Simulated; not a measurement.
# F4, PBE: a self-consistent calculation at fixed positions

Program: an electronic-structure code (development build), plane waves with its own PAW datasets. The cell is strained, with displaced atoms. It was generated, and needn't be a real material.

## Input

Lengths are in Å, energies in eV and positions fractional. Keys for the starting density, mixing and convergence are left out.

```yaml
crystal:
  lattice:
    - [2.78561, 1.650741, -0.036551]
    - [2.74512, -1.582845, 0.044668]
    - [1.534084, 0.195268, -6.90844]
  atoms:
    - { symbol: F, position: [0.017779, 0.065722, 0.905705] }
    - { symbol: F, position: [0.992438, 0.947622, 0.091264] }
    - { symbol: F, position: [0.541366, 0.497728, 0.415147] }
    - { symbol: F, position: [0.515517, 0.477757, 0.595215] }
kpoints:
  mp_grid: { grid: [6, 6, 3], shift: [0.5, 0.5, 0.5] }
magnetization:
  spin_polarized: false
scf:
  occupations: { method: gaussian, width: 0.0659 }
  lower_state_search: "off"
hamiltonian:
  pseudopotentials: { kind: paw }
  xc: pbe
basis:
  ecutwfc: 420
```

## Result

- Free energy: -3221.4801 eV per cell, -805.3700 eV per atom (its zero depends on the PAW datasets)
- Energy extrapolated to zero smearing: -3221.4801 eV per cell
- Valence electrons: 28
- k-points at the start of the run: 54
- Spin: not polarised

Electrons near each atom are the smooth valence density's integral over a sphere (radii in Å: F 0.96). The spheres may overlap, only waves up to 11 Å⁻¹ are summed, and the values aren't ionic charges.

| Atom | Electrons |
|---|---|
| F 1 | 6.82 |
| F 2 | 6.82 |
| F 3 | 6.97 |
| F 4 | 6.97 |

Long-wave Fourier components of the smooth valence density, as its integral over the cell times exp(-iG·r), in electrons:

| h k l | d, Å | Re | Im |
|---|---|---|---|
| 0 0 1 | 6.904 | -0.11 | 0.47 |
| 0 0 2 | 3.452 | 9.04 | -0.22 |
| 1 0 0 | 2.788 | 0.14 | 1.46 |
| 0 1 0 | 2.756 | -0.64 | -1.15 |
| 1 0 1 | 2.736 | 17.3 | -2.04 |
| 1 1 1 | 2.721 | 0.81 | 0.58 |
| 1 1 0 | 2.700 | 18.5 | -1.64 |
| 0 1 1 | 2.620 | 17.8 | 0.07 |
| 0 1 -1 | 2.503 | 12.9 | 0.55 |
| 1 0 -1 | 2.457 | 14.5 | -1.37 |
| 1 1 2 | 2.390 | 11.7 | -1.20 |
| 1 0 2 | 2.354 | -0.15 | 1.01 |
| 1 1 -1 | 2.350 | -2.20 | 0.09 |
| 0 0 3 | 2.301 | -0.43 | -0.20 |

This state isn't known to be the ground state.
